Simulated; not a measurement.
# Na2InC2, a composed functional: a self-consistent calculation at fixed positions

Program: an electronic-structure code (development build), plane waves with its own PAW datasets. The cell is a known structure type with other elements put in, at an estimated volume. It was generated, and needn't be a real material.

## Input

Lengths are in Å, energies in eV and positions fractional. Keys for the starting density, mixing and convergence are left out.

```yaml
crystal:
  lattice:
    - [-2.880691, 2.880691, 2.881329]
    - [2.880691, -2.880691, 2.881329]
    - [2.880691, 2.880691, -2.881329]
  atoms:
    - { symbol: Na, position: [0.75, 0.25, 0.5] }
    - { symbol: Na, position: [0.25, 0.75, 0.5] }
    - { symbol: In, position: [0.5, 0.5, 0.0] }
    - { symbol: C, position: [0.89724, 0.89724, 0.0] }
    - { symbol: C, position: [0.10276, 0.10276, 0.0] }
kpoints:
  mp_grid: { grid: [5, 5, 5], shift: [0.0, 0.0, 0.0] }
magnetization:
  spin_polarized: false
scf:
  occupations: { method: fermi_dirac }
  lower_state_search: "off"
hamiltonian:
  pseudopotentials: { kind: paw }
  xc: { exchange: { rpbe: 0.63, pbe: 0.37 }, correlation: pbe }
basis:
  ecutwfc: 420
```

## Result

- Free energy: -9078.0102 eV per cell, -1815.6020 eV per atom (its zero depends on the PAW datasets)
- Energy extrapolated to zero smearing: -9077.9496 eV per cell
- Valence electrons: 39
- k-points at the start of the run: 18
- Spin: not polarised

Electrons near each atom are the smooth valence density's integral over a sphere (radii in Å: Na 1.40, In 1.40, C 1.06). The spheres may overlap, only waves up to 11 Å⁻¹ are summed, and the values aren't ionic charges.

| Atom | Electrons |
|---|---|
| Na 1 | 8.27 |
| Na 2 | 8.27 |
| In 3 | 11.54 |
| C 4 | 4.35 |
| C 5 | 4.35 |

Long-wave Fourier components of the smooth valence density, as its integral over the cell times exp(-iG·r), in electrons:

| h k l | d, Å | Re | Im |
|---|---|---|---|
| 0 1 0 | 4.074 | -4.56 | 0.00 |
| 0 1 -1 | 4.074 | -4.56 | 0.00 |
| 1 0 0 | 4.074 | -4.56 | 0.00 |
| 1 0 -1 | 4.074 | -4.56 | 0.00 |
| 0 0 1 | 4.074 | 0.76 | 0.00 |
| 1 -1 0 | 4.074 | 0.76 | 0.00 |
| 1 1 -1 | 2.881 | -4.48 | 0.00 |
| 1 -1 1 | 2.881 | 24.8 | 0.00 |
| 1 -1 -1 | 2.881 | 24.8 | 0.00 |
| 0 2 -1 | 2.352 | 18.7 | 0.00 |
| 1 1 0 | 2.352 | 18.7 | 0.00 |
| 1 1 -2 | 2.352 | 18.7 | 0.00 |
| 2 0 -1 | 2.352 | 18.7 | 0.00 |
| 0 1 1 | 2.352 | -3.18 | 0.00 |

This state isn't known to be the ground state.
